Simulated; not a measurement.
# Mn3ZnN, PBE0: a self-consistent calculation at fixed positions

Program: an electronic-structure code (development build), plane waves with its own PAW datasets. The cell matches entry 1009051 of the Crystallography Open Database, at 1.008 times its volume per atom.

## Input

Lengths are in Å, energies in eV and positions fractional. Keys for the starting density, mixing and convergence are left out.

```yaml
crystal:
  lattice:
    - [3.912876, 0.0, 0.0]
    - [0.0, 3.912876, 0.0]
    - [0.0, 0.0, 3.912876]
  atoms:
    - { symbol: Mn, position: [0.0, 0.5, 0.5], spin: 4.5 }
    - { symbol: Mn, position: [0.5, 0.0, 0.5], spin: 4.5 }
    - { symbol: Mn, position: [0.5, 0.5, 0.0], spin: 4.5 }
    - { symbol: Zn, position: [0.0, 0.0, 0.0] }
    - { symbol: "N", position: [0.5, 0.5, 0.5] }
kpoints:
  mp_grid: { grid: [5, 5, 5], shift: [0, 0, 0] }
magnetization:
  spin_polarized: true
scf:
  occupations: { method: fermi_dirac }
hamiltonian:
  pseudopotentials: { kind: paw }
  xc: pbe0
basis:
  ecutwfc: 420
```

## Result

- Free energy: -15398.4154 eV per cell, -3079.6831 eV per atom (its zero depends on the PAW datasets)
- Energy extrapolated to zero smearing: -15398.4093 eV per cell
- Valence electrons: 62
- k-points at the start of the run: 10
- Spin: collinear
- Total spin moment of the cell: about 10.6 μB

Electrons near each atom are the smooth valence density's integral over a sphere (radii in Å: Mn 1.40, Zn 1.40, N 1.02). The spheres may overlap, only waves up to 11 Å⁻¹ are summed, and the values aren't ionic charges. The spin moments are the program's own, from other spheres that don't overlap.

| Atom | Electrons | Spin moment, μB |
|---|---|---|
| Mn 1 | 14.83 | 3.25 |
| Mn 2 | 14.83 | 3.25 |
| Mn 3 | 14.83 | 3.25 |
| Zn 4 | 11.48 | -0.24 |
| N 5 | 5.25 | -0.08 |

Long-wave Fourier components of the smooth valence density, as its integral over the cell times exp(-iG·r), in electrons:

| h k l | d, Å | Re | Im |
|---|---|---|---|
| 0 0 1 | 3.913 | -6.21 | 0.00 |
| 0 1 0 | 3.913 | -6.21 | 0.00 |
| 1 0 0 | 3.913 | -6.21 | 0.00 |
| 0 1 1 | 2.767 | 1.38 | 0.00 |
| 0 1 -1 | 2.767 | 1.38 | 0.00 |
| 1 0 1 | 2.767 | 1.38 | 0.00 |
| 1 0 -1 | 2.767 | 1.38 | 0.00 |
| 1 1 0 | 2.767 | 1.38 | 0.00 |
| 1 -1 0 | 2.767 | 1.38 | 0.00 |
| 1 1 1 | 2.259 | 29.7 | 0.00 |
| 1 1 -1 | 2.259 | 29.7 | 0.00 |
| 1 -1 1 | 2.259 | 29.7 | 0.00 |
| 1 -1 -1 | 2.259 | 29.7 | 0.00 |
| 0 0 2 | 1.956 | 30.3 | 0.00 |

This state isn't known to be the ground state.
